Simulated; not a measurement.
# Se2Cd4Cl4O6, PBEsol: a self-consistent calculation at fixed positions

Program: an electronic-structure code (development build), plane waves with its own PAW datasets. The cell is a known structure type with other elements put in, at an estimated volume, with no exact symmetry. It was generated, and needn't be a real material.

## Input

Lengths are in Å, energies in eV and positions fractional. Keys for the starting density, mixing and convergence are left out.

```yaml
crystal:
  lattice:
    - [6.43254529, -0.23225556, 0.11374418]
    - [0.60274793, 6.19981361, 0.00367409]
    - [2.95098247, 2.41147976, 6.76610627]
  atoms:
    - { symbol: Se, position: [0.229394, 0.23753, 0.759602] }
    - { symbol: Se, position: [0.767754, 0.758649, 0.241746] }
    - { symbol: Cd, position: [0.721803, 0.564951, 0.728818] }
    - { symbol: Cd, position: [0.279738, 0.441328, 0.264704] }
    - { symbol: Cd, position: [0.273959, 0.817494, 0.537873] }
    - { symbol: Cd, position: [0.72721, 0.172898, 0.462566] }
    - { symbol: Cl, position: [0.140874, 0.07673, 0.244381] }
    - { symbol: Cl, position: [0.850461, 0.928491, 0.755882] }
    - { symbol: Cl, position: [0.691257, 0.302668, 0.08863] }
    - { symbol: Cl, position: [0.297751, 0.699369, 0.919322] }
    - { symbol: O, position: [0.514483, 0.341118, 0.695466] }
    - { symbol: O, position: [0.484961, 0.660977, 0.295816] }
    - { symbol: O, position: [0.330051, 0.168323, 0.535145] }
    - { symbol: O, position: [0.658756, 0.831706, 0.467381] }
    - { symbol: O, position: [0.096152, 0.507684, 0.651158] }
    - { symbol: O, position: [0.906187, 0.497844, 0.357281] }
kpoints:
  mp_grid: { grid: [3, 3, 3], shift: [0.0, 0.0, 0.5] }
magnetization:
  spin_polarized: false
scf:
  occupations: { method: methfessel_paxton, width: 0.0133 }
  lower_state_search: "off"
hamiltonian:
  pseudopotentials: { kind: paw }
  xc: pbesol
basis:
  ecutwfc: 420
```

## Result

- Free energy: -51192.7700 eV per cell, -3199.5481 eV per atom (its zero depends on the PAW datasets)
- Energy extrapolated to zero smearing: -51192.7700 eV per cell
- Valence electrons: 176
- k-points at the start of the run: 14
- Spin: not polarised

Electrons near each atom are the smooth valence density's integral over a sphere (radii in Å: Se 1.40, Cd 1.40, Cl 1.28, O 0.95). The spheres may overlap, only waves up to 11 Å⁻¹ are summed, and the values aren't ionic charges.

| Atom | Electrons |
|---|---|
| Se 1 | 15.59 |
| Se 2 | 15.56 |
| Cd 3 | 18.71 |
| Cd 4 | 18.76 |
| Cd 5 | 18.83 |
| Cd 6 | 18.78 |
| Cl 7 | 6.22 |
| Cl 8 | 6.22 |
| Cl 9 | 6.21 |
| Cl 10 | 6.21 |
| O 11 | 5.65 |
| O 12 | 5.67 |
| O 13 | 5.67 |
| O 14 | 5.68 |
| O 15 | 5.63 |
| O 16 | 5.60 |

Long-wave Fourier components of the smooth valence density, as its integral over the cell times exp(-iG·r), in electrons:

| h k l | d, Å | Re | Im |
|---|---|---|---|
| 0 0 1 | 6.716 | -48.1 | -0.13 |
| 1 0 0 | 5.924 | -12.5 | -0.15 |
| 0 1 0 | 5.823 | -20.2 | 1.21 |
| 1 0 1 | 5.662 | 9.99 | -0.37 |
| 0 1 1 | 5.444 | -3.78 | -0.10 |
| 1 1 1 | 4.584 | 13.4 | -0.67 |
| 1 -1 0 | 4.337 | 14.2 | 1.43 |
| 1 1 0 | 3.990 | -5.53 | 0.45 |
| 0 1 -1 | 3.791 | -16.1 | -0.98 |
| 1 0 -1 | 3.776 | 2.23 | -1.42 |
| 1 -1 1 | 3.682 | 45.8 | -0.38 |
| 1 1 2 | 3.611 | 37.7 | -0.29 |
| 1 -1 -1 | 3.606 | -5.00 | -0.47 |
| 1 0 2 | 3.575 | -12.8 | 1.06 |

This state isn't known to be the ground state.
